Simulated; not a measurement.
# Rh4Sb8, PBE: a self-consistent calculation at fixed positions

Program: an electronic-structure code (development build), plane waves with its own PAW datasets. The cell is a known structure type with other elements put in, then strained and with its atoms displaced. It was generated, and needn't be a real material.

## Input

Lengths are in Å, energies in eV and positions fractional. Keys for the starting density, mixing and convergence are left out.

```yaml
crystal:
  lattice:
    - [6.441279, -0.034365, 0.007545]
    - [-0.034365, 6.567114, -0.003187]
    - [0.007545, -0.003187, 6.357907]
  atoms:
    - { symbol: Rh, position: [0.987096, 0.014603, 0.966757] }
    - { symbol: Rh, position: [0.504312, 0.005876, 0.474217] }
    - { symbol: Rh, position: [0.454673, 0.498058, 0.981513] }
    - { symbol: Rh, position: [0.983808, 0.513904, 0.501071] }
    - { symbol: Sb, position: [0.380844, 0.338812, 0.427398] }
    - { symbol: Sb, position: [0.154769, 0.665047, 0.890122] }
    - { symbol: Sb, position: [0.850272, 0.105717, 0.609745] }
    - { symbol: Sb, position: [0.663321, 0.8767, 0.161727] }
    - { symbol: Sb, position: [0.628259, 0.603843, 0.672871] }
    - { symbol: Sb, position: [0.929936, 0.373706, 0.074657] }
    - { symbol: Sb, position: [0.128799, 0.857292, 0.363237] }
    - { symbol: Sb, position: [0.35069, 0.123329, 0.941098] }
kpoints:
  mp_grid: { grid: [3, 3, 3], shift: [0.5, 0.0, 0.0] }
magnetization:
  spin_polarized: false
scf:
  occupations: { method: fermi_dirac }
  lower_state_search: "off"
hamiltonian:
  pseudopotentials: { kind: paw }
  xc: pbe
basis:
  ecutwfc: 420
```

## Result

- Free energy: -77487.4158 eV per cell, -6457.2846 eV per atom (its zero depends on the PAW datasets)
- Energy extrapolated to zero smearing: -77487.3178 eV per cell
- Valence electrons: 188
- k-points at the start of the run: 14
- Spin: not polarised

Electrons near each atom are the smooth valence density's integral over a sphere (radii in Å: Rh 1.40, Sb 1.40). The spheres may overlap, only waves up to 11 Å⁻¹ are summed, and the values aren't ionic charges.

| Atom | Electrons |
|---|---|
| Rh 1 | 16.71 |
| Rh 2 | 16.68 |
| Rh 3 | 16.63 |
| Rh 4 | 16.24 |
| Sb 5 | 13.20 |
| Sb 6 | 13.40 |
| Sb 7 | 13.23 |
| Sb 8 | 13.21 |
| Sb 9 | 13.26 |
| Sb 10 | 13.15 |
| Sb 11 | 13.15 |
| Sb 12 | 13.21 |

Long-wave Fourier components of the smooth valence density, as its integral over the cell times exp(-iG·r), in electrons:

| h k l | d, Å | Re | Im |
|---|---|---|---|
| 0 1 0 | 6.567 | 4.01 | 0.11 |
| 1 0 0 | 6.441 | 3.27 | -4.02 |
| 0 0 1 | 6.358 | 4.03 | 2.84 |
| 1 -1 0 | 4.623 | 2.06 | 1.78 |
| 1 1 0 | 4.574 | -0.33 | 9.20 |
| 0 1 -1 | 4.570 | -2.58 | 10.4 |
| 0 1 1 | 4.566 | -1.00 | -10.2 |
| 1 0 1 | 4.530 | 3.07 | -8.88 |
| 1 0 -1 | 4.519 | 8.55 | -10.1 |
| 1 -1 1 | 3.743 | 21.4 | 16.1 |
| 1 -1 -1 | 3.735 | 22.8 | 0.49 |
| 1 1 1 | 3.715 | 25.8 | 9.59 |
| 1 1 -1 | 3.711 | 16.7 | -21.4 |
| 0 2 0 | 3.283 | 40.0 | -4.25 |

This state isn't known to be the ground state.
